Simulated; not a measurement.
# AuCrF6, r2SCAN +U: a self-consistent calculation at fixed positions

Program: an electronic-structure code (development build), plane waves with its own PAW datasets. The cell is a known structure type with other elements put in, then strained and with its atoms displaced. It was generated, and needn't be a real material.

## Input

Lengths are in Å, energies in eV and positions fractional. Keys for the starting density, mixing and convergence are left out.

```yaml
crystal:
  lattice:
    - [2.499062, 4.334233, -0.043207]
    - [-2.49311, 4.330797, 0.001112]
    - [-0.042437, -2.910527, 4.561558]
  atoms:
    - { symbol: Au, position: [0.494021, 0.537737, 0.514706] }
    - { symbol: Cr, position: [0.986054, 0.983248, 0.99987] }
    - { symbol: F, position: [0.234465, 0.635763, 0.795774] }
    - { symbol: F, position: [0.902797, 0.246448, 0.771366] }
    - { symbol: F, position: [0.656978, 0.926236, 0.804591] }
    - { symbol: F, position: [0.747867, 0.369823, 0.202417] }
    - { symbol: F, position: [0.020847, 0.779981, 0.196228] }
    - { symbol: F, position: [0.353196, 0.057799, 0.223929] }
kpoints:
  mp_grid: { grid: [5, 4, 4], shift: [0.0, 0.0, 0.5] }
magnetization:
  spin_polarized: true
scf:
  occupations: { method: fermi_dirac, width: 0.0863 }
hamiltonian:
  pseudopotentials: { kind: paw }
  xc: r2scan
  hubbard:
    projectors: all-electron-ortho-atomic
    sites: [{ species: Cr, l: d, u_eff: 1.42 }]
    double_counting: amf
basis:
  ecutwfc: 500
```

## Result

- Free energy: -21402.1910 eV per cell, -2675.2739 eV per atom (its zero depends on the PAW datasets)
- Energy extrapolated to zero smearing: -21402.1849 eV per cell
- Valence electrons: 75
- k-points at the start of the run: 40
- Spin: collinear
- Total spin moment of the cell: about -1.0 μB

Electrons near each atom are the smooth valence density's integral over a sphere (radii in Å: Au 1.40, Cr 1.40, F 0.96). The spheres may overlap, only waves up to 11 Å⁻¹ are summed, and the values aren't ionic charges. The spin moments are the program's own, from other spheres that don't overlap.

| Atom | Electrons | Spin moment, μB |
|---|---|---|
| Au 1 | 17.57 | 0.59 |
| Cr 2 | 16.88 | -1.34 |
| F 3 | 6.77 | 0.04 |
| F 4 | 6.73 | 0.09 |
| F 5 | 6.96 | -0.01 |
| F 6 | 6.75 | 0.07 |
| F 7 | 6.81 | 0.01 |
| F 8 | 6.77 | -0.01 |

Eigenvalues of the Hubbard occupation matrices (spin up; spin down):

- Cr 2 3d: 0.16 0.18 0.22 0.28 0.32; 0.28 0.32 0.40 0.91 0.94

Long-wave Fourier components of the smooth valence density, as its integral over the cell times exp(-iG·r), in electrons:

| h k l | d, Å | Re | Im |
|---|---|---|---|
| 0 0 1 | 4.547 | 6.02 | 1.35 |
| 1 1 -1 | 4.141 | 1.29 | 3.69 |
| 0 1 0 | 4.133 | 1.08 | 5.00 |
| 1 0 0 | 4.101 | 0.99 | 3.35 |
| 1 0 -1 | 3.688 | 26.6 | 3.36 |
| 1 1 0 | 3.641 | 26.6 | 0.23 |
| 0 1 -1 | 3.634 | 25.6 | 2.12 |
| 1 1 -2 | 2.692 | 18.5 | 3.82 |
| 0 1 1 | 2.691 | 17.7 | -2.16 |
| 1 0 1 | 2.652 | 17.9 | 1.51 |
| 2 1 -1 | 2.501 | -0.38 | -0.83 |
| 1 2 -1 | 2.499 | 6.27 | -0.95 |
| 1 -1 0 | 2.496 | 5.63 | 1.31 |
| 1 0 -2 | 2.329 | -4.55 | -0.56 |

This state isn't known to be the ground state.
